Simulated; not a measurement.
# Bi2Fe2O6, PBE: a self-consistent calculation at fixed positions

Program: an electronic-structure code (development build), plane waves with its own PAW datasets. The cell matches entry 4336776 of the Crystallography Open Database, at 0.987 times its volume per atom.

## Input

Lengths are in Å, energies in eV and positions fractional. Keys for the starting density, mixing and convergence are left out.

```yaml
crystal:
  lattice:
    - [2.77332548, 1.60117743, 4.59094389]
    - [-2.77332548, 1.60117743, 4.59094389]
    - [0.0, -3.20236481, 4.59094389]
  atoms:
    - { symbol: Bi, position: [0.0, 0.0, 0.0] }
    - { symbol: Bi, position: [0.5, 0.5, 0.5] }
    - { symbol: Fe, position: [0.2205, 0.2205, 0.2205] }
    - { symbol: Fe, position: [0.7205, 0.7205, 0.7205] }
    - { symbol: O, position: [0.3974, 0.5244, 0.933] }
    - { symbol: O, position: [0.933, 0.3974, 0.5244] }
    - { symbol: O, position: [0.5244, 0.933, 0.3974] }
    - { symbol: O, position: [0.433, 0.0244, 0.8974] }
    - { symbol: O, position: [0.0244, 0.8974, 0.433] }
    - { symbol: O, position: [0.8974, 0.433, 0.0244] }
kpoints:
  mp_grid: { grid: [4, 4, 4], shift: [0.5, 0.5, 0.5] }
magnetization:
  spin_polarized: true
scf:
  occupations: { method: cold, width: 0.0832 }
hamiltonian:
  pseudopotentials: { kind: paw }
  xc: pbe
basis:
  ecutwfc: 420
```

## Result

- Free energy: -37155.8613 eV per cell, -3715.5861 eV per atom (its zero depends on the PAW datasets)
- Energy extrapolated to zero smearing: -37155.8613 eV per cell
- Valence electrons: 98
- k-points at the start of the run: 32 (the crystal's symmetry wasn't imposed)
- Spin: collinear
- Total spin moment of the cell: about 0.0 μB

Electrons near each atom are the smooth valence density's integral over a sphere (radii in Å: Bi 1.40, Fe 1.40, O 0.95). The spheres may overlap, only waves up to 11 Å⁻¹ are summed, and the values aren't ionic charges. The spin moments are the program's own, from other spheres that don't overlap.

| Atom | Electrons | Spin moment, μB |
|---|---|---|
| Bi 1 | 12.69 | 0.00 |
| Bi 2 | 12.69 | 0.00 |
| Fe 3 | 16.02 | -3.44 |
| Fe 4 | 16.02 | 3.44 |
| O 5 | 5.69 | -0.07 |
| O 6 | 5.69 | -0.07 |
| O 7 | 5.69 | -0.07 |
| O 8 | 5.69 | 0.06 |
| O 9 | 5.69 | 0.06 |
| O 10 | 5.69 | 0.06 |

Long-wave Fourier components of the smooth valence density, as its integral over the cell times exp(-iG·r), in electrons:

| h k l | d, Å | Re | Im |
|---|---|---|---|
| 1 0 1 | 3.940 | -9.78 | -16.0 |
| 0 1 1 | 3.940 | -9.78 | -16.0 |
| 1 1 0 | 3.940 | -9.78 | -16.0 |
| 1 1 2 | 2.799 | 26.1 | 8.59 |
| 1 2 1 | 2.799 | 26.1 | 8.59 |
| 2 1 1 | 2.799 | 26.1 | 8.59 |
| 0 1 -1 | 2.773 | 26.4 | 0.00 |
| 1 0 -1 | 2.773 | 26.4 | 0.00 |
| 1 -1 0 | 2.773 | 26.4 | 0.00 |
| 0 1 2 | 2.374 | -8.76 | 6.71 |
| 1 0 2 | 2.374 | 8.76 | -6.71 |
| 0 2 1 | 2.374 | 8.76 | -6.71 |
| 2 0 1 | 2.374 | -8.76 | 6.71 |
| 1 2 0 | 2.374 | -8.76 | 6.71 |

This state isn't known to be the ground state.
